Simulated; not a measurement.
# FeSe2Tl, r2SCANh: a self-consistent calculation at fixed positions

Program: an electronic-structure code (development build), plane waves with its own PAW datasets. The cell is a known structure type with other elements put in, at an estimated volume. It was generated, and needn't be a real material.

## Input

Lengths are in Å, energies in eV and positions fractional. Keys for the starting density, mixing and convergence are left out.

```yaml
crystal:
  lattice:
    - [1.936123, 3.353457, 0.0]
    - [-1.936123, 3.353457, 0.0]
    - [0.0, -2.235638, 7.312395]
  atoms:
    - { symbol: Fe, position: [0.0, 0.0, 0.0], spin: 4.0 }
    - { symbol: Se, position: [0.27, 0.27, 0.81], spin: 0.0 }
    - { symbol: Se, position: [0.73, 0.73, 0.19], spin: 0.0 }
    - { symbol: Tl, position: [0.5, 0.5, 0.5], spin: 0.0 }
kpoints:
  mp_grid: { grid: [5, 5, 3], shift: [0, 0, 0] }
magnetization:
  spin_polarized: true
scf:
  occupations: { method: fermi_dirac, width: 0.0177 }
hamiltonian:
  pseudopotentials: { kind: paw }
  xc: r2scanh
basis:
  ecutwfc: 500
```

## Result

- Free energy: -26899.6489 eV per cell, -6724.9122 eV per atom (its zero depends on the PAW datasets)
- Energy extrapolated to zero smearing: -26899.6485 eV per cell
- Valence electrons: 61
- k-points at the start of the run: 24
- Spin: collinear
- Total spin moment of the cell: about 5.0 μB

Electrons near each atom are the smooth valence density's integral over a sphere (radii in Å: Fe 1.40, Se 1.40, Tl 1.40). The spheres may overlap, only waves up to 11 Å⁻¹ are summed, and the values aren't ionic charges. The spin moments are the program's own, from other spheres that don't overlap.

| Atom | Electrons | Spin moment, μB |
|---|---|---|
| Fe 1 | 14.98 | 3.93 |
| Se 2 | 15.09 | 0.29 |
| Se 3 | 15.09 | 0.29 |
| Tl 4 | 11.16 | 0.08 |

Long-wave Fourier components of the smooth valence density, as the integral over the cell of the density times exp(-iG·r), in electrons:

| h k l | d, Å | Re | Im |
|---|---|---|---|
| 0 0 1 | 7.312 | 14.4 | 0.00 |
| 0 0 2 | 3.656 | 2.74 | 0.00 |
| 0 1 0 | 3.315 | 1.23 | 0.00 |
| 1 0 0 | 3.315 | 1.23 | 0.00 |
| 1 1 -1 | 3.315 | 1.23 | 0.00 |
| 0 1 -1 | 3.207 | -3.04 | 0.00 |
| 1 0 -1 | 3.207 | -3.04 | 0.00 |
| 1 1 0 | 3.207 | -3.04 | 0.00 |
| 0 1 1 | 2.861 | 36.0 | 0.00 |
| 1 0 1 | 2.861 | 36.0 | 0.00 |
| 1 1 -2 | 2.861 | 36.0 | 0.00 |
| 0 1 -2 | 2.664 | -7.41 | 0.00 |
| 1 0 -2 | 2.664 | -7.41 | 0.00 |
| 1 1 1 | 2.664 | -7.41 | 0.00 |

This state isn't known to be the ground state.
